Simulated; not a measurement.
# HgY, PBEsol +U with spin-orbit coupling: a self-consistent calculation at fixed positions

Program: an electronic-structure code (development build), plane waves with its own PAW datasets. The cell is a crystal's, with a point defect. It was generated, and needn't be a real material.

## Input

Lengths are in Å, energies in eV and positions fractional. Keys for the starting density, mixing and convergence are left out.

```yaml
crystal:
  lattice:
    - [3.740452, 0.111154, -0.127791]
    - [0.111154, 3.632507, -0.030492]
    - [-0.127791, -0.030492, 3.937715]
  atoms:
    - { symbol: Hg, position: [0.481188, 0.534739, 0.533152] }
    - { symbol: "Y", position: [0.971375, 0.034133, 0.96282] }
kpoints:
  mp_grid: { grid: [5, 5, 5], shift: [0.5, 0.0, 0.0] }
magnetization:
  noncollinear: true
  spin_orbit: true
scf:
  occupations: { method: fermi_dirac, width: 0.0273 }
hamiltonian:
  pseudopotentials: { kind: paw_fr }
  xc: pbesol
  hubbard:
    projectors: all-electron-ortho-atomic
    sites: [{ species: Hg, l: d, u: 5.07, j: 0.72 }]
basis:
  ecutwfc: 420
```

## Result

- Free energy: -17504.4943 eV per cell, -8752.2471 eV per atom (its zero depends on the PAW datasets)
- Energy extrapolated to zero smearing: -17504.4913 eV per cell
- Valence electrons: 31
- k-points at the start of the run: 63
- Spin: spinor wavefunctions, with every site's spin moment under 0.01 μB

Electrons near each atom are the smooth valence density's integral over a sphere (radii in Å: Hg 1.40, Y 1.40). The spheres may overlap, only waves up to 11 Å⁻¹ are summed, and the values aren't ionic charges.

| Atom | Electrons |
|---|---|
| Hg 1 | 18.69 |
| Y 2 | 8.77 |

Eigenvalues of the Hubbard occupation matrices (spin and orbital together):

- Hg 1 5d: 0.98 0.98 0.99 0.99 0.99 0.99 0.99 0.99 0.99 0.99

Long-wave Fourier components of the smooth valence density, as its integral over the cell times exp(-iG·r), in electrons:

| h k l | d, Å | Re | Im |
|---|---|---|---|
| 0 0 1 | 3.931 | -8.17 | 4.71 |
| 1 0 0 | 3.729 | -8.17 | -0.56 |
| 0 1 0 | 3.627 | -7.90 | 1.78 |
| 1 0 -1 | 2.799 | 15.8 | 3.50 |
| 0 1 -1 | 2.683 | 15.3 | -2.05 |
| 1 1 0 | 2.681 | 15.7 | -1.29 |
| 0 1 1 | 2.648 | 14.5 | -4.51 |
| 1 0 1 | 2.621 | 14.9 | 0.76 |
| 1 -1 0 | 2.526 | 13.8 | 5.08 |
| 1 1 -1 | 2.276 | -5.66 | -1.97 |
| 1 -1 -1 | 2.160 | -4.04 | -3.91 |
| 1 1 1 | 2.158 | -4.88 | 3.27 |
| 1 -1 1 | 2.092 | -5.56 | 0.81 |
| 0 0 2 | 1.965 | 9.29 | -1.79 |

This state isn't known to be the ground state.
